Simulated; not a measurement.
# O7Zn2V2, r2SCAN +U: a self-consistent calculation at fixed positions

Program: an electronic-structure code (development build), plane waves with its own PAW datasets. The cell is strained, with displaced atoms. It was generated, and needn't be a real material.

## Input

Lengths are in Å, energies in eV and positions fractional. Keys for the starting density, mixing and convergence are left out.

```yaml
crystal:
  lattice:
    - [3.50439899, 4.26802783, 0.02807679]
    - [3.50305793, -4.26692624, -0.01371782]
    - [1.5850451, -0.02341566, -4.87321301]
  atoms:
    - { symbol: O, position: [0.4114141, 0.40630677, 0.78786165] }
    - { symbol: O, position: [0.58449302, 0.59053087, 0.21615002] }
    - { symbol: O, position: [0.38507522, 0.05485569, 0.29083838] }
    - { symbol: O, position: [0.95208984, 0.64282716, 0.7100467] }
    - { symbol: O, position: [0.62761638, 0.93388987, 0.70237157] }
    - { symbol: O, position: [0.06868662, 0.35923385, 0.28657906] }
    - { symbol: Zn, position: [0.30271517, 0.68859277, 0.50273924] }
    - { symbol: Zn, position: [0.68992537, 0.32006354, 0.48303997] }
    - { symbol: V, position: [0.22820952, 0.22624622, 0.08896707], spin: 2.0 }
    - { symbol: V, position: [0.79451445, 0.78686463, 0.90521049], spin: 2.0 }
    - { symbol: O, position: [0.02476001, 0.01047895, 0.98581257] }
kpoints:
  mp_grid: { grid: [4, 4, 4], shift: [0.0, 0.0, 0.5] }
magnetization:
  spin_polarized: true
scf:
  occupations: { method: fermi_dirac }
hamiltonian:
  pseudopotentials: { kind: paw }
  xc: r2scan
  hubbard:
    projectors: all-electron-ortho-atomic
    sites: [{ species: V, l: d, u_eff: 3.25 }]
basis:
  ecutwfc: 500
```

## Result

- Free energy: -16463.8006 eV per cell, -1496.7091 eV per atom (its zero depends on the PAW datasets)
- Energy extrapolated to zero smearing: -16463.8006 eV per cell
- Valence electrons: 92
- k-points at the start of the run: 32
- Spin: collinear, with every site's spin moment under 0.01 μB

Electrons near each atom are the smooth valence density's integral over a sphere (radii in Å: O 0.95, Zn 1.40, V 1.40). The spheres may overlap, only waves up to 11 Å⁻¹ are summed, and the values aren't ionic charges.

| Atom | Electrons |
|---|---|
| O 1 | 5.79 |
| O 2 | 5.73 |
| O 3 | 5.73 |
| O 4 | 5.82 |
| O 5 | 5.71 |
| O 6 | 5.84 |
| Zn 7 | 11.26 |
| Zn 8 | 11.09 |
| V 9 | 15.23 |
| V 10 | 14.62 |
| O 11 | 5.86 |

Long-wave Fourier components of the smooth valence density, as the integral over the cell of the density times exp(-iG·r), in electrons:

| h k l | d, Å | Re | Im |
|---|---|---|---|
| 1 0 0 | 5.263 | -4.51 | -1.86 |
| 0 1 0 | 5.246 | -4.58 | 0.00 |
| 0 0 1 | 4.876 | -0.41 | -0.25 |
| 1 -1 0 | 4.267 | 14.0 | -1.22 |
| 0 1 1 | 4.116 | -4.63 | -0.02 |
| 1 0 1 | 4.092 | -1.60 | 0.97 |
| 1 1 0 | 3.334 | -6.72 | 1.36 |
| 1 1 1 | 3.258 | -40.5 | 0.34 |
| 1 -1 -1 | 3.227 | 34.8 | -1.76 |
| 1 0 -1 | 3.217 | 24.1 | -3.10 |
| 0 1 -1 | 3.198 | 26.8 | -2.27 |
| 1 -1 1 | 3.196 | 35.1 | 0.87 |
| 2 0 0 | 2.631 | -11.1 | -0.62 |
| 0 2 0 | 2.623 | -12.6 | 1.65 |

This state isn't known to be the ground state.
